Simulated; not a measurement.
# F5CrHg, PBEsol with spin-orbit coupling: a self-consistent calculation at fixed positions

Program: an electronic-structure code (development build), plane waves with its own PAW datasets. The cell is a crystal's, with a point defect. It was generated, and needn't be a real material.

## Input

Lengths are in Å, energies in eV and positions fractional. Keys for the starting density, mixing and convergence are left out.

```yaml
crystal:
  lattice:
    - [5.108376, -0.076961, 0.012338]
    - [-2.620838, 4.415681, 0.003667]
    - [0.055874, -2.9076, 4.839048]
  atoms:
    - { symbol: F, position: [0.231828, 0.868325, 0.788963] }
    - { symbol: F, position: [0.950564, 0.162307, 0.771302] }
    - { symbol: F, position: [0.673393, 0.583437, 0.777375] }
    - { symbol: F, position: [0.755734, 0.137782, 0.195929] }
    - { symbol: F, position: [0.368211, 0.464093, 0.219053] }
    - { symbol: Cr, position: [0.028196, 0.017789, 0.996503], spin: 3, spin_axis: [0.0099, -0.51501, 0.85712] }
    - { symbol: Hg, position: [0.484125, 0.011132, 0.523766] }
kpoints:
  mp_grid: { grid: [4, 5, 4], shift: [0.0, 0.5, 0.5] }
magnetization:
  noncollinear: true
  spin_orbit: true
scf:
  occupations: { method: fermi_dirac }
hamiltonian:
  pseudopotentials: { kind: paw_fr }
  xc: pbesol
basis:
  ecutwfc: 420
```

## Result

- Free energy: -21057.9662 eV per cell, -3008.2809 eV per atom (its zero depends on the PAW datasets)
- Energy extrapolated to zero smearing: -21057.9450 eV per cell
- Valence electrons: 69
- k-points at the start of the run: 80
- Spin: spinor wavefunctions
- Total spin moment of the cell: about (-2.5, -1.4, -0.5) μB

Electrons near each atom are the smooth valence density's integral over a sphere (radii in Å: F 0.96, Cr 1.40, Hg 1.40). The spheres may overlap, only waves up to 11 Å⁻¹ are summed, and the values aren't ionic charges. The spin moments are the program's own, under a smooth weight round each atom that overlaps its neighbours', so an atom can show some of a neighbour's spin and they needn't add up to the total.

| Atom | Electrons | Spin moment (x, y, z), μB |
|---|---|---|
| F 1 | 6.77 | -0.25, -0.14, -0.05 |
| F 2 | 6.67 | -0.14, -0.08, -0.03 |
| F 3 | 6.73 | -0.23, -0.13, -0.05 |
| F 4 | 6.65 | -0.13, -0.07, -0.03 |
| F 5 | 6.72 | -0.23, -0.13, -0.05 |
| Cr 6 | 15.00 | -2.07, -1.17, -0.43 |
| Hg 7 | 18.40 | -0.04, -0.02, -0.01 |

Long-wave Fourier components of the smooth valence density, as its integral over the cell times exp(-iG·r), in electrons:

| h k l | d, Å | Re | Im |
|---|---|---|---|
| 0 0 1 | 4.846 | 2.30 | 9.27 |
| 1 -1 0 | 4.270 | -1.07 | 2.58 |
| 0 1 -1 | 4.185 | 4.37 | -7.78 |
| 1 0 0 | 4.178 | -4.80 | -0.47 |
| 1 -1 1 | 3.811 | 33.6 | 3.11 |
| 0 1 0 | 3.756 | 24.6 | -5.86 |
| 1 0 -1 | 3.724 | 23.6 | -5.06 |
| 1 -1 -1 | 2.817 | 11.8 | 2.23 |
| 1 0 1 | 2.799 | 20.2 | 5.36 |
| 0 1 -2 | 2.789 | 25.3 | 3.23 |
| 1 -2 1 | 2.567 | 8.25 | -2.46 |
| 2 -1 0 | 2.553 | 10.3 | 5.16 |
| 1 1 -1 | 2.501 | 3.58 | -2.08 |
| 1 -1 2 | 2.439 | -0.75 | -1.89 |

This state isn't known to be the ground state.
